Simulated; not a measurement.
# Rb2Cu6S4, a composed functional +U: a self-consistent calculation at fixed positions

Program: an electronic-structure code (development build), plane waves with its own PAW datasets. The cell is strained, with displaced atoms. It was generated, and needn't be a real material.

## Input

Lengths are in Å, energies in eV and positions fractional. Keys for the starting density, mixing and convergence are left out.

```yaml
crystal:
  lattice:
    - [-0.005061, 3.859429, 0.001387]
    - [7.263471, -1.939226, 0.003545]
    - [3.097692, -0.006788, -7.593079]
  atoms:
    - { symbol: Rb, position: [0.185058, 0.280456, 0.960797] }
    - { symbol: Rb, position: [0.946657, 0.740367, 0.029662] }
    - { symbol: Cu, position: [0.632494, 0.158654, 0.3733] }
    - { symbol: Cu, position: [0.467957, 0.829393, 0.621733] }
    - { symbol: Cu, position: [0.673423, 0.383108, 0.60394] }
    - { symbol: Cu, position: [0.39284, 0.614189, 0.437588] }
    - { symbol: Cu, position: [0.122711, 0.123296, 0.572763] }
    - { symbol: Cu, position: [0.928218, 0.872783, 0.416662] }
    - { symbol: S, position: [0.434481, 0.957527, 0.234238] }
    - { symbol: S, position: [0.55355, 0.070508, 0.738324] }
    - { symbol: S, position: [0.152257, 0.382504, 0.310048] }
    - { symbol: S, position: [0.838059, 0.648202, 0.678874] }
kpoints:
  mp_grid: { grid: [5, 3, 3], shift: [0.0, 0.5, 0.0] }
magnetization:
  spin_polarized: false
scf:
  occupations: { method: fermi_dirac }
  lower_state_search: "off"
hamiltonian:
  pseudopotentials: { kind: paw }
  xc: { exchange: r2scan, correlation: pbesol }
  hubbard:
    projectors: all-electron-ortho-atomic
    sites: [{ species: Cu, l: d, u: 3.44, j: 0.51 }]
basis:
  ecutwfc: 500
```

## Result

- Free energy: -50023.7529 eV per cell, -4168.6461 eV per atom (its zero depends on the PAW datasets)
- Energy extrapolated to zero smearing: -50023.7529 eV per cell
- Valence electrons: 156
- k-points at the start of the run: 23
- Spin: not polarised

Electrons near each atom are the smooth valence density's integral over a sphere (radii in Å: Rb 1.40, Cu 1.40, S 1.32). The spheres may overlap, only waves up to 11 Å⁻¹ are summed, and the values aren't ionic charges.

| Atom | Electrons |
|---|---|
| Rb 1 | 7.54 |
| Rb 2 | 7.55 |
| Cu 3 | 18.98 |
| Cu 4 | 19.03 |
| Cu 5 | 18.89 |
| Cu 6 | 18.61 |
| Cu 7 | 18.99 |
| Cu 8 | 19.07 |
| S 9 | 5.56 |
| S 10 | 5.69 |
| S 11 | 5.52 |
| S 12 | 5.69 |

Eigenvalues of the Hubbard occupation matrices (for one spin):

- Cu 3 3d: 0.96 0.97 0.99 0.99 0.99
- Cu 4 3d: 0.97 0.97 0.99 0.99 0.99
- Cu 5 3d: 0.96 0.98 0.99 0.99 1.00
- Cu 6 3d: 0.97 0.99 0.99 0.99 1.00
- Cu 7 3d: 0.96 0.98 0.99 0.99 0.99
- Cu 8 3d: 0.96 0.98 0.99 0.99 0.99

Long-wave Fourier components of the smooth valence density, as its integral over the cell times exp(-iG·r), in electrons:

| h k l | d, Å | Re | Im |
|---|---|---|---|
| 0 0 1 | 7.595 | -77.8 | 2.86 |
| 0 1 0 | 6.725 | 17.7 | 0.66 |
| 0 1 1 | 6.365 | -9.19 | -6.29 |
| 0 1 -1 | 4.295 | -12.1 | 2.10 |
| 0 1 2 | 4.019 | -4.13 | 8.32 |
| 0 0 2 | 3.797 | 30.8 | -3.95 |
| 1 -1 0 | 3.712 | 4.20 | 1.67 |
| 1 0 0 | 3.708 | -16.0 | 5.33 |
| 0 2 1 | 3.621 | -11.6 | 1.75 |
| 1 -1 -1 | 3.482 | -10.1 | -7.96 |
| 1 0 1 | 3.476 | 18.4 | -12.7 |
| 0 2 0 | 3.362 | -15.9 | -0.53 |
| 1 -1 1 | 3.205 | 2.08 | -4.56 |
| 1 0 -1 | 3.204 | 16.4 | -1.40 |

This state isn't known to be the ground state.
